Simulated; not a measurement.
# O8Ag4Sn2, PBE: a self-consistent calculation at fixed positions

Program: an electronic-structure code (development build), plane waves with its own PAW datasets. The cell is a known structure type with other elements put in, then strained and with its atoms displaced. It was generated, and needn't be a real material.

## Input

Lengths are in Å, energies in eV and positions fractional. Keys for the starting density, mixing and convergence are left out.

```yaml
crystal:
  lattice:
    - [5.418364, -0.01901, 0.15196]
    - [-0.033893, 9.44273, -0.076317]
    - [0.087488, -0.024644, 3.156044]
  atoms:
    - { symbol: O, position: [0.36542, 0.315907, 0.008126] }
    - { symbol: O, position: [0.63079, 0.695097, 0.987518] }
    - { symbol: O, position: [0.87211, 0.190079, 0.010417] }
    - { symbol: O, position: [0.102105, 0.812518, 0.023253] }
    - { symbol: Ag, position: [0.060812, 0.313011, 0.473787] }
    - { symbol: Ag, position: [0.956392, 0.679509, 0.517325] }
    - { symbol: Ag, position: [0.57618, 0.171722, 0.46615] }
    - { symbol: Ag, position: [0.424396, 0.823884, 0.497342] }
    - { symbol: Sn, position: [0.002665, 0.002152, 0.982681] }
    - { symbol: Sn, position: [0.497303, 0.49154, 0.983741] }
    - { symbol: O, position: [0.208524, 0.049709, 0.51238] }
    - { symbol: O, position: [0.793316, 0.945272, 0.51852] }
    - { symbol: O, position: [0.71137, 0.453791, 0.49613] }
    - { symbol: O, position: [0.299589, 0.560731, 0.523463] }
kpoints:
  mp_grid: { grid: [4, 2, 6], shift: [0.0, 0.0, 0.0] }
magnetization:
  spin_polarized: false
scf:
  occupations: { method: fermi_dirac }
  lower_state_search: "off"
hamiltonian:
  pseudopotentials: { kind: paw }
  xc: pbe
basis:
  ecutwfc: 420
```

## Result

- Free energy: -46934.6306 eV per cell, -3352.4736 eV per atom (its zero depends on the PAW datasets)
- Energy extrapolated to zero smearing: -46934.4518 eV per cell
- Valence electrons: 152
- k-points at the start of the run: 28
- Spin: not polarised

Electrons near each atom are the smooth valence density's integral over a sphere (radii in Å: O 0.95, Ag 1.40, Sn 1.40). The spheres may overlap, only waves up to 11 Å⁻¹ are summed, and the values aren't ionic charges.

| Atom | Electrons |
|---|---|
| O 1 | 5.76 |
| O 2 | 5.59 |
| O 3 | 5.73 |
| O 4 | 5.72 |
| Ag 5 | 18.08 |
| Ag 6 | 18.08 |
| Ag 7 | 18.05 |
| Ag 8 | 17.98 |
| Sn 9 | 13.60 |
| Sn 10 | 13.52 |
| O 11 | 5.79 |
| O 12 | 5.73 |
| O 13 | 5.76 |
| O 14 | 5.74 |

Long-wave Fourier components of the smooth valence density, as its integral over the cell times exp(-iG·r), in electrons:

| h k l | d, Å | Re | Im |
|---|---|---|---|
| 0 1 0 | 9.442 | 2.02 | -0.18 |
| 1 0 0 | 5.412 | 2.54 | -1.34 |
| 0 2 0 | 4.721 | -16.5 | -0.47 |
| 1 -1 0 | 4.708 | 4.68 | 0.22 |
| 1 1 0 | 4.682 | 10.2 | 1.39 |
| 1 -2 0 | 3.569 | -18.7 | 2.23 |
| 1 2 0 | 3.546 | 11.2 | -0.47 |
| 0 0 1 | 3.152 | -35.1 | -1.29 |
| 0 3 0 | 3.147 | -0.88 | -0.72 |
| 0 1 -1 | 3.004 | 4.49 | -0.06 |
| 0 1 1 | 2.976 | -7.05 | -2.35 |
| 1 0 1 | 2.792 | -0.68 | 2.55 |
| 1 -3 0 | 2.728 | 46.8 | -6.41 |
| 1 3 0 | 2.713 | 49.1 | 0.14 |

This state isn't known to be the ground state.
